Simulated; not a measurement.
# SmNi2Sn2, PBE: a self-consistent calculation at fixed positions

Program: an electronic-structure code (development build), plane waves with its own PAW datasets. The cell matches entry 1539398 of the Crystallography Open Database, at 0.970 times its volume per atom.

## Input

Lengths are in Å, energies in eV and positions fractional. Keys for the starting density, mixing and convergence are left out.

```yaml
crystal:
  lattice:
    - [-2.17319687, 2.17319687, 4.99375004]
    - [2.17319687, -2.17319687, 4.99375004]
    - [2.17319687, 2.17319687, -4.99375004]
  atoms:
    - { symbol: Sm, position: [0.0, 0.0, 0.0], spin: 5.0 }
    - { symbol: Ni, position: [0.75, 0.25, 0.5], spin: 2.0 }
    - { symbol: Ni, position: [0.25, 0.75, 0.5], spin: 2.0 }
    - { symbol: Sn, position: [0.375, 0.375, 0.0] }
    - { symbol: Sn, position: [0.625, 0.625, 0.0] }
kpoints:
  mp_grid: { grid: [5, 5, 6], shift: [0.0, 0.0, 0.5] }
magnetization:
  spin_polarized: true
scf:
  occupations: { method: fermi_dirac }
hamiltonian:
  pseudopotentials: { kind: paw }
  xc: pbe
basis:
  ecutwfc: 420
```

## Result

- Free energy: -31973.9396 eV per cell, -6394.7879 eV per atom (its zero depends on the PAW datasets)
- Energy extrapolated to zero smearing: -31973.7731 eV per cell
- Valence electrons: 80
- k-points at the start of the run: 45
- Spin: collinear
- Total spin moment of the cell: about 5.8 μB

Electrons near each atom are the smooth valence density's integral over a sphere (radii in Å: Sm 1.40, Ni 1.38, Sn 1.40). The spheres may overlap, only waves up to 11 Å⁻¹ are summed, and the values aren't ionic charges. The spin moments are the program's own, from other spheres that don't overlap.

| Atom | Electrons | Spin moment, μB |
|---|---|---|
| Sm 1 | 13.78 | 5.58 |
| Ni 2 | 17.76 | 0.03 |
| Ni 3 | 17.76 | 0.03 |
| Sn 4 | 12.71 | -0.01 |
| Sn 5 | 12.71 | -0.01 |

Long-wave Fourier components of the smooth valence density, as its integral over the cell times exp(-iG·r), in electrons:

| h k l | d, Å | Re | Im |
|---|---|---|---|
| 1 1 -1 | 4.994 | -19.9 | 0.00 |
| 0 1 0 | 3.985 | -3.25 | 0.00 |
| 0 1 -1 | 3.985 | -3.25 | 0.00 |
| 1 0 0 | 3.985 | -3.25 | 0.00 |
| 1 0 -1 | 3.985 | -3.25 | 0.00 |
| 0 0 1 | 3.073 | -2.07 | 0.00 |
| 1 -1 0 | 3.073 | -2.07 | 0.00 |
| 1 2 -2 | 2.643 | 17.8 | 0.00 |
| 1 2 -1 | 2.643 | 17.9 | 0.00 |
| 2 1 -2 | 2.643 | 17.8 | 0.00 |
| 2 1 -1 | 2.643 | 17.9 | 0.00 |
| 0 2 -1 | 2.617 | 32.9 | 0.00 |
| 1 1 0 | 2.617 | 32.9 | 0.00 |
| 1 1 -2 | 2.617 | 32.9 | 0.00 |

This state isn't known to be the ground state. An open f shell has many self-consistent states, and a run often ends in a higher one.
